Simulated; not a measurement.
# Mg2Cl2N4, r2SCAN: a self-consistent calculation at fixed positions

Program: an electronic-structure code (development build), plane waves with its own PAW datasets. The cell is a known structure type with other elements put in, at an estimated volume. It was generated, and needn't be a real material.

## Input

Lengths are in Å, energies in eV and positions fractional. Keys for the starting density, mixing and convergence are left out.

```yaml
crystal:
  lattice:
    - [3.137857, 0.0, 0.0]
    - [-1.568923, 2.717469, 0.0]
    - [0.0, 0.0, 11.373227]
  atoms:
    - { symbol: Mg, position: [0.0, 0.0, 0.0] }
    - { symbol: Mg, position: [0.0, 0.0, 0.5] }
    - { symbol: Cl, position: [0.33333, 0.66667, 0.75] }
    - { symbol: Cl, position: [0.66666, 0.33333, 0.25] }
    - { symbol: "N", position: [0.33333, 0.66667, 0.1384] }
    - { symbol: "N", position: [0.66666, 0.33333, 0.6384] }
    - { symbol: "N", position: [0.33333, 0.66667, 0.3616] }
    - { symbol: "N", position: [0.66667, 0.33334, 0.8616] }
kpoints:
  mp_grid: { grid: [7, 7, 2], shift: [0.0, 0.0, 0.0] }
magnetization:
  spin_polarized: false
scf:
  occupations: { method: methfessel_paxton, width: 0.0124 }
  lower_state_search: "off"
hamiltonian:
  pseudopotentials: { kind: paw }
  xc: r2scan
basis:
  ecutwfc: 500
```

## Result

- Free energy: -7545.2648 eV per cell, -943.1581 eV per atom (its zero depends on the PAW datasets)
- Energy extrapolated to zero smearing: -7545.2647 eV per cell
- Valence electrons: 54
- k-points at the start of the run: 16
- Spin: not polarised

Electrons near each atom are the smooth valence density's integral over a sphere (radii in Å: Mg 1.40, Cl 1.28, N 1.02). The spheres may overlap, only waves up to 11 Å⁻¹ are summed, and the values aren't ionic charges.

| Atom | Electrons |
|---|---|
| Mg 1 | 8.96 |
| Mg 2 | 8.96 |
| Cl 3 | 6.08 |
| Cl 4 | 6.08 |
| N 5 | 4.56 |
| N 6 | 4.56 |
| N 7 | 4.56 |
| N 8 | 4.56 |

Long-wave Fourier components of the smooth valence density, as its integral over the cell times exp(-iG·r), in electrons:

| h k l | d, Å | Re | Im |
|---|---|---|---|
| 0 0 2 | 5.687 | 3.23 | 0.00 |
| 0 0 4 | 2.843 | 7.78 | 0.00 |
| 0 1 0 | 2.717 | 4.56 | 0.00 |
| 1 -1 0 | 2.717 | 4.56 | 0.00 |
| 1 0 0 | 2.717 | 4.56 | 0.00 |
| 0 1 1 | 2.643 | 3.18 | 0.00 |
| 0 1 -1 | 2.643 | -3.18 | 0.00 |
| 1 -1 1 | 2.643 | 3.18 | 0.00 |
| 1 -1 -1 | 2.643 | -3.18 | 0.00 |
| 1 0 1 | 2.643 | -3.18 | 0.00 |
| 1 0 -1 | 2.643 | 3.18 | 0.00 |
| 0 1 2 | 2.452 | 16.1 | 0.00 |
| 0 1 -2 | 2.452 | 16.1 | 0.00 |
| 1 0 2 | 2.452 | 16.1 | 0.00 |

This state isn't known to be the ground state.
